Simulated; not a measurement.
# Pt4Gd2Sn2, PBE: a self-consistent calculation at fixed positions

Program: an electronic-structure code (development build), plane waves with its own PAW datasets. The cell is strained, with displaced atoms. It was generated, and needn't be a real material.

## Input

Lengths are in Å, energies in eV and positions fractional. Keys for the starting density, mixing and convergence are left out.

```yaml
crystal:
  lattice:
    - [2.138877, 3.768106, 0.004995]
    - [-2.33874, 3.883496, -0.022242]
    - [0.054493, -0.019921, 8.872652]
  atoms:
    - { symbol: Pt, position: [0.318018, 0.361797, 0.571179] }
    - { symbol: Pt, position: [0.683943, 0.665351, 0.078983] }
    - { symbol: Pt, position: [0.343876, 0.316553, 0.891412] }
    - { symbol: Pt, position: [0.707408, 0.69541, 0.418882] }
    - { symbol: Gd, position: [0.324898, 0.353239, 0.252] }
    - { symbol: Gd, position: [0.652896, 0.661543, 0.746781] }
    - { symbol: Sn, position: [0.980288, 0.961336, 0.001043] }
    - { symbol: Sn, position: [0.074699, 0.011344, 0.50371] }
kpoints:
  mp_grid: { grid: [5, 5, 2], shift: [0.5, 0.0, 0.5] }
magnetization:
  spin_polarized: false
scf:
  occupations: { method: fermi_dirac }
  lower_state_search: "off"
hamiltonian:
  pseudopotentials: { kind: paw }
  xc: pbe
basis:
  ecutwfc: 420
```

## Result

- Free energy: -80795.7349 eV per cell, -10099.4669 eV per atom (its zero depends on the PAW datasets)
- Energy extrapolated to zero smearing: -80794.9003 eV per cell
- Valence electrons: 136
- k-points at the start of the run: 25
- Spin: not polarised

Electrons near each atom are the smooth valence density's integral over a sphere (radii in Å: Pt 1.40, Gd 1.40, Sn 1.40). The spheres may overlap, only waves up to 11 Å⁻¹ are summed, and the values aren't ionic charges.

| Atom | Electrons |
|---|---|
| Pt 1 | 17.34 |
| Pt 2 | 17.22 |
| Pt 3 | 17.15 |
| Pt 4 | 17.25 |
| Gd 5 | 16.01 |
| Gd 6 | 16.06 |
| Sn 7 | 12.62 |
| Sn 8 | 12.73 |

Long-wave Fourier components of the smooth valence density, as the integral over the cell of the density times exp(-iG·r), in electrons:

| h k l | d, Å | Re | Im |
|---|---|---|---|
| 0 0 1 | 8.872 | -2.55 | 1.90 |
| 0 0 2 | 4.436 | 20.7 | 2.19 |
| 0 1 0 | 3.951 | -20.3 | 4.07 |
| 1 1 0 | 3.822 | -24.0 | 3.02 |
| 1 0 0 | 3.776 | -15.9 | -2.26 |
| 0 1 -1 | 3.626 | -1.09 | 2.34 |
| 0 1 1 | 3.592 | 3.94 | 1.21 |
| 1 1 -1 | 3.515 | 0.93 | 0.93 |
| 1 1 1 | 3.505 | 5.07 | 6.13 |
| 1 0 1 | 3.485 | 1.20 | 3.07 |
| 1 0 -1 | 3.464 | -3.41 | 10.8 |
| 0 1 -2 | 2.969 | 14.6 | 1.83 |
| 0 0 3 | 2.957 | -5.90 | -1.04 |
| 0 1 2 | 2.932 | 20.3 | 6.18 |

This state isn't known to be the ground state. Spin polarisation was switched off, and a magnetic state may lie much lower.
